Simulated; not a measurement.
# Cr8Ta4, BLYP: a self-consistent calculation at fixed positions

Program: an electronic-structure code (development build), plane waves with its own PAW datasets. The cell is a known structure type with other elements put in, at an estimated volume. It was generated, and needn't be a real material.

## Input

Lengths are in Å, energies in eV and positions fractional. Keys for the starting density, mixing and convergence are left out.

```yaml
crystal:
  lattice:
    - [5.104741, 0.0, 0.0]
    - [-2.552371, 4.420838, 0.0]
    - [0.0, 0.0, 8.285371]
  atoms:
    - { symbol: Cr, position: [0.833, 0.666, 0.25] }
    - { symbol: Cr, position: [0.167, 0.833, 0.75] }
    - { symbol: Cr, position: [0.334, 0.167, 0.25] }
    - { symbol: Cr, position: [0.167, 0.334, 0.75] }
    - { symbol: Cr, position: [0.833, 0.167, 0.25] }
    - { symbol: Cr, position: [0.666, 0.833, 0.75] }
    - { symbol: Cr, position: [0.0, 0.0, 0.0] }
    - { symbol: Cr, position: [0.0, 0.0, 0.5] }
    - { symbol: Ta, position: [0.3333, 0.6667, 0.0625] }
    - { symbol: Ta, position: [0.6666, 0.3333, 0.5625] }
    - { symbol: Ta, position: [0.3333, 0.6667, 0.4375] }
    - { symbol: Ta, position: [0.6667, 0.3334, 0.9375] }
kpoints:
  mp_grid: { grid: [4, 4, 2], shift: [0.0, 0.0, 0.0] }
magnetization:
  spin_polarized: false
scf:
  occupations: { method: fermi_dirac }
  lower_state_search: "off"
hamiltonian:
  pseudopotentials: { kind: paw }
  xc: blyp
basis:
  ecutwfc: 420
```

## Result

- Free energy: -66901.4779 eV per cell, -5575.1232 eV per atom (its zero depends on the PAW datasets)
- Energy extrapolated to zero smearing: -66901.2416 eV per cell
- Valence electrons: 164
- k-points at the start of the run: 14
- Spin: not polarised

Electrons near each atom are the smooth valence density's integral over a sphere (radii in Å: Cr 1.40, Ta 1.40). The spheres may overlap, only waves up to 11 Å⁻¹ are summed, and the values aren't ionic charges.

| Atom | Electrons |
|---|---|
| Cr 1 | 13.63 |
| Cr 2 | 13.63 |
| Cr 3 | 13.63 |
| Cr 4 | 13.63 |
| Cr 5 | 13.63 |
| Cr 6 | 13.63 |
| Cr 7 | 13.64 |
| Cr 8 | 13.64 |
| Ta 9 | 11.02 |
| Ta 10 | 11.02 |
| Ta 11 | 11.02 |
| Ta 12 | 11.02 |

Long-wave Fourier components of the smooth valence density, as its integral over the cell times exp(-iG·r), in electrons:

| h k l | d, Å | Re | Im |
|---|---|---|---|
| 0 1 0 | 4.421 | 15.8 | 0.00 |
| 1 0 0 | 4.421 | 15.8 | 0.00 |
| 1 -1 0 | 4.421 | 15.8 | -0.01 |
| 0 0 2 | 4.143 | -19.7 | 0.00 |
| 0 1 1 | 3.900 | -7.78 | 0.00 |
| 0 1 -1 | 3.900 | 7.77 | 0.00 |
| 1 0 1 | 3.900 | 7.78 | 0.00 |
| 1 0 -1 | 3.900 | -7.77 | 0.00 |
| 1 -1 1 | 3.900 | -7.78 | 0.00 |
| 1 -1 -1 | 3.900 | 7.78 | 0.00 |
| 0 1 2 | 3.023 | 0.29 | 0.00 |
| 0 1 -2 | 3.023 | 0.30 | 0.00 |
| 1 0 2 | 3.023 | 0.29 | 0.00 |
| 1 0 -2 | 3.023 | 0.30 | 0.00 |

This state isn't known to be the ground state.
